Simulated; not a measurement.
# Ba2Zn2F8, r2SCAN: a self-consistent calculation at fixed positions

Program: an electronic-structure code (development build), plane waves with its own PAW datasets. The cell is strained, with displaced atoms. It was generated, and needn't be a real material.

## Input

Lengths are in Å, energies in eV and positions fractional. Keys for the starting density, mixing and convergence are left out.

```yaml
crystal:
  lattice:
    - [4.149509, -0.021709, 0.085834]
    - [2.112362, -7.358212, 0.171823]
    - [-0.119547, 0.103635, -6.029639]
  atoms:
    - { symbol: Ba, position: [0.913163, 0.297049, 0.564129] }
    - { symbol: Ba, position: [0.089181, 0.700523, 0.026692] }
    - { symbol: Zn, position: [0.461532, 0.181583, 0.00436] }
    - { symbol: Zn, position: [0.565438, 0.823646, 0.476296] }
    - { symbol: F, position: [0.301887, 0.389052, 0.780453] }
    - { symbol: F, position: [0.737322, 0.651296, 0.328109] }
    - { symbol: F, position: [0.36375, 0.325164, 0.272207] }
    - { symbol: F, position: [0.696448, 0.642805, 0.788667] }
    - { symbol: F, position: [0.387485, 0.095485, 0.719811] }
    - { symbol: F, position: [0.55076, 0.957479, 0.147347] }
    - { symbol: F, position: [0.914296, 0.163061, 0.991455] }
    - { symbol: F, position: [0.076427, 0.834513, 0.491749] }
kpoints:
  mp_grid: { grid: [5, 3, 3], shift: [0.0, 0.5, 0.0] }
magnetization:
  spin_polarized: false
scf:
  occupations: { method: methfessel_paxton, width: 0.1405 }
  lower_state_search: "off"
hamiltonian:
  pseudopotentials: { kind: paw }
  xc: r2scan
basis:
  ecutwfc: 500
```

## Result

- Free energy: -25072.0439 eV per cell, -2089.3370 eV per atom (its zero depends on the PAW datasets)
- Energy extrapolated to zero smearing: -25072.0439 eV per cell
- Valence electrons: 100
- k-points at the start of the run: 23
- Spin: not polarised

Electrons near each atom are the smooth valence density's integral over a sphere (radii in Å: Ba 1.40, Zn 1.40, F 0.96). The spheres may overlap, only waves up to 11 Å⁻¹ are summed, and the values aren't ionic charges.

| Atom | Electrons |
|---|---|
| Ba 1 | 7.42 |
| Ba 2 | 7.40 |
| Zn 3 | 12.33 |
| Zn 4 | 12.48 |
| F 5 | 6.80 |
| F 6 | 6.95 |
| F 7 | 6.75 |
| F 8 | 6.75 |
| F 9 | 6.80 |
| F 10 | 6.76 |
| F 11 | 6.77 |
| F 12 | 6.73 |

Long-wave Fourier components of the smooth valence density, as its integral over the cell times exp(-iG·r), in electrons:

| h k l | d, Å | Re | Im |
|---|---|---|---|
| 0 1 0 | 7.344 | 7.34 | -1.87 |
| 0 0 1 | 6.023 | 2.23 | 1.56 |
| 0 1 -1 | 4.738 | -5.25 | -13.9 |
| 0 1 1 | 4.580 | 10.6 | -20.9 |
| 1 1 0 | 4.001 | -24.7 | 3.71 |
| 1 0 0 | 3.981 | -17.4 | 1.13 |
| 0 2 0 | 3.672 | -23.4 | -3.16 |
| 1 1 -1 | 3.409 | -4.07 | 14.3 |
| 1 0 -1 | 3.367 | -8.14 | -6.96 |
| 1 0 1 | 3.277 | 1.86 | -1.23 |
| 1 1 1 | 3.261 | 4.47 | 16.4 |
| 0 2 -1 | 3.184 | -4.19 | -26.3 |
| 1 2 0 | 3.179 | 9.77 | -3.33 |
| 1 -1 0 | 3.150 | 6.98 | -5.32 |

This state isn't known to be the ground state.
